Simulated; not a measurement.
# Ba4Ir4B4, r2SCAN: a self-consistent calculation at fixed positions

Program: an electronic-structure code (development build), plane waves with its own PAW datasets. The cell is a known structure type with other elements put in, at an estimated volume. It was generated, and needn't be a real material.

## Input

Lengths are in Å, energies in eV and positions fractional. Keys for the starting density, mixing and convergence are left out.

```yaml
crystal:
  lattice:
    - [0.0, 5.497872, 3.673256]
    - [0.0, -5.497872, 3.673256]
    - [6.285857, 0.0, -3.673256]
  atoms:
    - { symbol: Ba, position: [0.5, 0.5, 0.0] }
    - { symbol: Ba, position: [0.0, 0.5, 0.5] }
    - { symbol: Ba, position: [0.0, 0.5, 0.0] }
    - { symbol: Ba, position: [0.0, 0.0, 0.5] }
    - { symbol: Ir, position: [0.50734, 0.25734, 0.51468] }
    - { symbol: Ir, position: [0.24266, 0.99266, 0.98532] }
    - { symbol: Ir, position: [0.49266, 0.74266, 0.48532] }
    - { symbol: Ir, position: [0.75734, 0.00734, 0.01468] }
    - { symbol: B, position: [0.198, 0.302, 0.25] }
    - { symbol: B, position: [0.552, 0.948, 0.25] }
    - { symbol: B, position: [0.802, 0.698, 0.75] }
    - { symbol: B, position: [0.448, 0.052, 0.75] }
kpoints:
  mp_grid: { grid: [4, 4, 3], shift: [0.0, 0.0, 0.5] }
magnetization:
  spin_polarized: false
scf:
  occupations: { method: fermi_dirac }
  lower_state_search: "off"
hamiltonian:
  pseudopotentials: { kind: paw }
  xc: r2scan
basis:
  ecutwfc: 500
```

## Result

- Free energy: -72272.5170 eV per cell, -6022.7098 eV per atom (its zero depends on the PAW datasets)
- Energy extrapolated to zero smearing: -72272.3544 eV per cell
- Valence electrons: 120
- k-points at the start of the run: 17
- Spin: not polarised

Electrons near each atom are the smooth valence density's integral over a sphere (radii in Å: Ba 1.40, Ir 1.40, B 1.15). The spheres may overlap, only waves up to 11 Å⁻¹ are summed, and the values aren't ionic charges.

| Atom | Electrons |
|---|---|
| Ba 1 | 7.52 |
| Ba 2 | 7.52 |
| Ba 3 | 7.52 |
| Ba 4 | 7.52 |
| Ir 5 | 15.70 |
| Ir 6 | 15.70 |
| Ir 7 | 15.70 |
| Ir 8 | 15.70 |
| B 9 | 2.37 |
| B 10 | 2.37 |
| B 11 | 2.37 |
| B 12 | 2.37 |

Long-wave Fourier components of the smooth valence density, as its integral over the cell times exp(-iG·r), in electrons:

| h k l | d, Å | Re | Im |
|---|---|---|---|
| 0 1 0 | 5.494 | 16.6 | 0.00 |
| 0 1 -1 | 5.494 | 16.6 | 0.00 |
| 1 0 0 | 5.494 | -16.6 | 0.00 |
| 1 0 -1 | 5.494 | 16.6 | 0.00 |
| 1 -1 1 | 4.138 | 9.81 | 0.00 |
| 1 -1 -1 | 4.138 | -9.81 | 0.00 |
| 0 1 1 | 3.456 | 14.9 | 0.00 |
| 1 0 1 | 3.456 | 14.9 | 0.00 |
| 0 1 -2 | 3.456 | 14.9 | 0.00 |
| 1 0 -2 | 3.456 | -14.9 | 0.00 |
| 1 -2 0 | 3.174 | 23.8 | 0.00 |
| 2 -1 0 | 3.174 | -23.8 | 0.00 |
| 1 -2 1 | 3.174 | -23.8 | 0.00 |
| 2 -1 -1 | 3.174 | -23.8 | 0.00 |

This state isn't known to be the ground state.
